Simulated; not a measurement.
# Bi4Ag4, PBE: a self-consistent calculation at fixed positions

Program: an electronic-structure code (development build), plane waves with its own PAW datasets. The cell is a known structure type with other elements put in, then strained and with its atoms displaced. It was generated, and needn't be a real material.

## Input

Lengths are in Å, energies in eV and positions fractional. Keys for the starting density, mixing and convergence are left out.

```yaml
crystal:
  lattice:
    - [5.399425, -0.000236, -0.003531]
    - [-0.000192, 4.40526, 0.000778]
    - [-0.005353, 0.001446, 8.184067]
  atoms:
    - { symbol: Bi, position: [0.259194, 0.497194, 0.164758] }
    - { symbol: Bi, position: [0.763186, 0.495019, 0.835467] }
    - { symbol: Ag, position: [0.250996, 0.984824, 0.411228] }
    - { symbol: Ag, position: [0.737081, 0.016275, 0.585511] }
    - { symbol: Bi, position: [0.254671, 0.994436, 0.755063] }
    - { symbol: Bi, position: [0.743146, 0.003432, 0.239378] }
    - { symbol: Ag, position: [0.988259, 0.487801, 0.494243] }
    - { symbol: Ag, position: [0.489926, 0.500547, 0.510549] }
kpoints:
  mp_grid: { grid: [4, 4, 3], shift: [0.5, 0.5, 0.5] }
magnetization:
  spin_polarized: false
scf:
  occupations: { method: fermi_dirac, width: 0.0375 }
  lower_state_search: "off"
hamiltonian:
  pseudopotentials: { kind: paw }
  xc: pbe
basis:
  ecutwfc: 420
```

## Result

- Free energy: -79947.1950 eV per cell, -9993.3994 eV per atom (its zero depends on the PAW datasets)
- Energy extrapolated to zero smearing: -79947.1883 eV per cell
- Valence electrons: 136
- k-points at the start of the run: 24
- Spin: not polarised

Electrons near each atom are the smooth valence density's integral over a sphere (radii in Å: Bi 1.40, Ag 1.40). The spheres may overlap, only waves up to 11 Å⁻¹ are summed, and the values aren't ionic charges.

| Atom | Electrons |
|---|---|
| Bi 1 | 12.76 |
| Bi 2 | 12.76 |
| Ag 3 | 18.30 |
| Ag 4 | 18.32 |
| Bi 5 | 12.77 |
| Bi 6 | 12.76 |
| Ag 7 | 18.27 |
| Ag 8 | 18.30 |

Long-wave Fourier components of the smooth valence density, as its integral over the cell times exp(-iG·r), in electrons:

| h k l | d, Å | Re | Im |
|---|---|---|---|
| 0 0 1 | 8.184 | -51.0 | 0.24 |
| 1 0 0 | 5.399 | -2.02 | 0.09 |
| 1 0 -1 | 4.510 | 14.3 | 0.81 |
| 1 0 1 | 4.504 | -11.8 | -0.63 |
| 0 1 0 | 4.405 | -0.15 | -1.63 |
| 0 0 2 | 4.092 | 13.5 | -1.32 |
| 0 1 1 | 3.880 | -3.77 | 0.25 |
| 0 1 -1 | 3.878 | -5.81 | 1.61 |
| 1 -1 0 | 3.413 | -5.43 | 0.83 |
| 1 1 0 | 3.413 | 1.40 | -1.18 |
| 1 0 -2 | 3.263 | -10.2 | -3.99 |
| 1 0 2 | 3.259 | 10.2 | 5.39 |
| 1 -1 -1 | 3.152 | -14.1 | -0.10 |
| 1 1 -1 | 3.151 | -18.4 | 0.85 |

This state isn't known to be the ground state.
